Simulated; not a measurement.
# Mn2V2O6, PBE +U: a self-consistent calculation at fixed positions

Program: an electronic-structure code (development build), plane waves with its own PAW datasets. The cell is a known structure type with other elements put in, at an estimated volume. It was generated, and needn't be a real material.

## Input

Lengths are in Å, energies in eV and positions fractional. Keys for the starting density, mixing and convergence are left out.

```yaml
crystal:
  lattice:
    - [2.5917161, 4.48898167, 0.0]
    - [-2.5917161, 4.48898167, 0.0]
    - [-2.5917161, 1.49632421, 4.5477469]
  atoms:
    - { symbol: Mn, position: [0.27616, 0.44768, 0.82848] }
    - { symbol: Mn, position: [0.77616, 0.44768, 0.32848] }
    - { symbol: V, position: [0.0, 0.0, 0.0] }
    - { symbol: V, position: [0.5, 0.0, 0.5] }
    - { symbol: O, position: [0.1235, 0.1558, 0.1902] }
    - { symbol: O, position: [0.7207, 0.9333, 0.1902] }
    - { symbol: O, position: [0.346, 0.5305, 0.1902] }
    - { symbol: O, position: [0.2207, 0.1558, 0.6902] }
    - { symbol: O, position: [0.846, 0.9333, 0.6902] }
    - { symbol: O, position: [0.6235, 0.5305, 0.6902] }
kpoints:
  mp_grid: { grid: [4, 5, 4], shift: [0.5, 0.5, 0.5] }
magnetization:
  spin_polarized: true
scf:
  occupations: { method: fermi_dirac, width: 0.0207 }
hamiltonian:
  pseudopotentials: { kind: paw }
  xc: pbe
  hubbard: { projectors: atomic, sites: [{ species: V, l: d, u_eff: 3.47 }] }
basis:
  ecutwfc: 420
```

## Result

- Free energy: -17024.0954 eV per cell, -1702.4095 eV per atom (its zero depends on the PAW datasets)
- Energy extrapolated to zero smearing: -17024.0954 eV per cell
- Valence electrons: 92
- k-points at the start of the run: 40 (the crystal's symmetry wasn't imposed)
- Spin: collinear
- Total spin moment of the cell: about 0.0 μB

Electrons near each atom are the smooth valence density's integral over a sphere (radii in Å: Mn 1.40, V 1.40, O 0.95). The spheres may overlap, only waves up to 11 Å⁻¹ are summed, and the values aren't ionic charges. The spin moments are the program's own, from other spheres that don't overlap.

| Atom | Electrons | Spin moment, μB |
|---|---|---|
| Mn 1 | 14.18 | 3.86 |
| Mn 2 | 14.18 | -3.86 |
| V 3 | 13.18 | -0.99 |
| V 4 | 13.18 | 0.99 |
| O 5 | 5.73 | 0.04 |
| O 6 | 5.73 | 0.04 |
| O 7 | 5.73 | 0.04 |
| O 8 | 5.73 | -0.04 |
| O 9 | 5.73 | -0.04 |
| O 10 | 5.73 | -0.04 |

Long-wave Fourier components of the smooth valence density, as the integral over the cell of the density times exp(-iG·r), in electrons:

| h k l | d, Å | Re | Im |
|---|---|---|---|
| 0 1 0 | 3.750 | 1.88 | -9.74 |
| 1 0 -1 | 3.750 | 1.88 | -9.74 |
| 1 1 1 | 3.750 | 1.88 | 9.74 |
| 1 1 -1 | 2.716 | 26.1 | 13.3 |
| 0 1 2 | 2.716 | 26.1 | -13.3 |
| 1 0 1 | 2.716 | 26.1 | -13.3 |
| 1 -1 -1 | 2.592 | 22.6 | 0.00 |
| 1 2 1 | 2.592 | 22.6 | 0.00 |
| 2 1 0 | 2.592 | 22.6 | 0.00 |
| 0 0 2 | 2.274 | -12.0 | -0.35 |
| 1 -1 0 | 2.252 | 14.8 | 5.89 |
| 1 -1 -2 | 2.252 | -14.8 | 5.89 |
| 1 2 0 | 2.252 | -14.8 | 5.89 |
| 2 1 -1 | 2.252 | 14.8 | -5.89 |

This state isn't known to be the ground state.
